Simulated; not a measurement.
# Ag8S4, a composed functional: a self-consistent calculation at fixed positions

Program: an electronic-structure code (development build), plane waves with its own PAW datasets. The cell matches entry 9011414 of the Crystallography Open Database, at 0.973 times its volume per atom.

## Input

Lengths are in Å, energies in eV and positions fractional. Keys for the starting density, mixing and convergence are left out.

```yaml
crystal:
  lattice:
    - [4.19175251, 0.0, 0.0]
    - [0.0, 6.84752006, 0.0]
    - [-1.2979172, 0.0, 7.69008214]
  atoms:
    - { symbol: Ag, position: [0.758, 0.015, 0.305] }
    - { symbol: Ag, position: [0.742, 0.515, 0.195] }
    - { symbol: Ag, position: [0.242, 0.985, 0.695] }
    - { symbol: Ag, position: [0.258, 0.485, 0.805] }
    - { symbol: Ag, position: [0.285, 0.32, 0.435] }
    - { symbol: Ag, position: [0.215, 0.82, 0.065] }
    - { symbol: Ag, position: [0.715, 0.68, 0.565] }
    - { symbol: Ag, position: [0.785, 0.18, 0.935] }
    - { symbol: S, position: [0.359, 0.239, 0.134] }
    - { symbol: S, position: [0.141, 0.739, 0.366] }
    - { symbol: S, position: [0.641, 0.761, 0.866] }
    - { symbol: S, position: [0.859, 0.261, 0.634] }
kpoints:
  mp_grid: { grid: [4, 3, 3], shift: [0.5, 0.5, 0.5] }
magnetization:
  spin_polarized: false
scf:
  occupations: { method: fermi_dirac, width: 0.0737 }
  lower_state_search: "off"
hamiltonian:
  pseudopotentials: { kind: paw }
  xc: { exchange: { pbe: 0.78, rpbe: 0.22 }, correlation: lyp }
basis:
  ecutwfc: 420
```

## Result

- Free energy: -64329.2999 eV per cell, -5360.7750 eV per atom (its zero depends on the PAW datasets)
- Energy extrapolated to zero smearing: -64329.2999 eV per cell
- Valence electrons: 176
- k-points at the start of the run: 12
- Spin: not polarised

Electrons near each atom are the smooth valence density's integral over a sphere (radii in Å: Ag 1.40, S 1.32). The spheres may overlap, only waves up to 11 Å⁻¹ are summed, and the values aren't ionic charges.

| Atom | Electrons |
|---|---|
| Ag 1 | 18.06 |
| Ag 2 | 18.06 |
| Ag 3 | 18.06 |
| Ag 4 | 18.06 |
| Ag 5 | 18.07 |
| Ag 6 | 18.07 |
| Ag 7 | 18.07 |
| Ag 8 | 18.07 |
| S 9 | 5.42 |
| S 10 | 5.42 |
| S 11 | 5.42 |
| S 12 | 5.42 |

Long-wave Fourier components of the smooth valence density, as its integral over the cell times exp(-iG·r), in electrons:

| h k l | d, Å | Re | Im |
|---|---|---|---|
| 0 1 1 | 5.114 | 4.32 | 0.00 |
| 0 1 -1 | 5.114 | 4.32 | 0.00 |
| 1 0 -1 | 3.923 | -19.4 | 0.00 |
| 0 0 2 | 3.845 | -6.73 | 0.00 |
| 1 1 0 | 3.539 | 7.40 | 0.00 |
| 1 -1 0 | 3.539 | 7.40 | 0.00 |
| 0 2 0 | 3.424 | 6.28 | 0.00 |
| 1 0 1 | 3.412 | 27.6 | 0.00 |
| 1 1 -1 | 3.404 | 26.1 | 0.00 |
| 1 -1 -1 | 3.404 | -26.1 | 0.00 |
| 0 1 2 | 3.353 | 26.8 | 0.00 |
| 0 1 -2 | 3.353 | -26.8 | 0.00 |
| 0 2 1 | 3.128 | 5.62 | 0.00 |
| 0 2 -1 | 3.128 | -5.62 | 0.00 |

This state isn't known to be the ground state.
